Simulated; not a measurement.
# In2Na2, HSE06 with spin-orbit coupling: a self-consistent calculation at fixed positions

Program: an electronic-structure code (development build), plane waves with its own PAW datasets. The cell matches entry 1538895 of the Crystallography Open Database, at 1.003 times its volume per atom.

## Input

Lengths are in Å, energies in eV and positions fractional. Keys for the starting density, mixing and convergence are left out.

```yaml
crystal:
  lattice:
    - [0.0, 3.669368, 3.669368]
    - [3.669368, 0.0, 3.669368]
    - [3.669368, 3.669368, 0.0]
  atoms:
    - { symbol: In, position: [0.5, 0.5, 0.5] }
    - { symbol: In, position: [0.75, 0.75, 0.75] }
    - { symbol: Na, position: [0.0, 0.0, 0.0] }
    - { symbol: Na, position: [0.25, 0.25, 0.25] }
kpoints:
  mp_grid: { grid: [3, 3, 3], shift: [0, 0, 0] }
magnetization:
  noncollinear: true
  spin_orbit: true
scf:
  occupations: { method: gaussian, width: 0.116 }
hamiltonian:
  pseudopotentials: { kind: paw_fr }
  xc: hse06
basis:
  ecutwfc: 420
```

## Result

The hybrid ran on the mesh above. Its free energy and density were then corrected to a 4×4×4 mesh, by adding the change that a PBE run showed between the two meshes.

- Free energy: -14173.1606 eV per cell, -3543.2901 eV per atom (its zero depends on the PAW datasets)
- Valence electrons: 44
- k-points at the start of the run: 4
- Spin: spinor wavefunctions, with every site's spin moment under 0.01 μB

Electrons near each atom are the smooth valence density's integral over a sphere (radii in Å: In 1.40, Na 1.40). The spheres may overlap, only waves up to 11 Å⁻¹ are summed, and the values aren't ionic charges.

| Atom | Electrons |
|---|---|
| In 1 | 11.41 |
| In 2 | 11.41 |
| Na 3 | 8.29 |
| Na 4 | 8.29 |

Long-wave Fourier components of the smooth valence density, as its integral over the cell times exp(-iG·r), in electrons:

| h k l | d, Å | Re | Im |
|---|---|---|---|
| 0 0 1 | 4.237 | -2.24 | 2.24 |
| 0 1 0 | 4.237 | -2.24 | 2.24 |
| 1 0 0 | 4.237 | -2.24 | 2.24 |
| 1 1 1 | 4.237 | -2.24 | -2.24 |
| 1 2 1 | 2.595 | 25.5 | 0.00 |
| 2 1 1 | 2.595 | 25.5 | 0.00 |
| 0 1 -1 | 2.595 | 25.5 | 0.00 |
| 1 0 -1 | 2.595 | 25.5 | 0.00 |
| 1 1 2 | 2.595 | 25.5 | 0.00 |
| 1 -1 0 | 2.595 | 25.5 | 0.00 |
| 0 1 2 | 2.213 | 0.35 | 0.35 |
| 0 2 1 | 2.213 | 0.35 | 0.35 |
| 1 0 2 | 2.213 | 0.35 | 0.35 |
| 1 1 -1 | 2.213 | 0.35 | -0.35 |

This state isn't known to be the ground state.
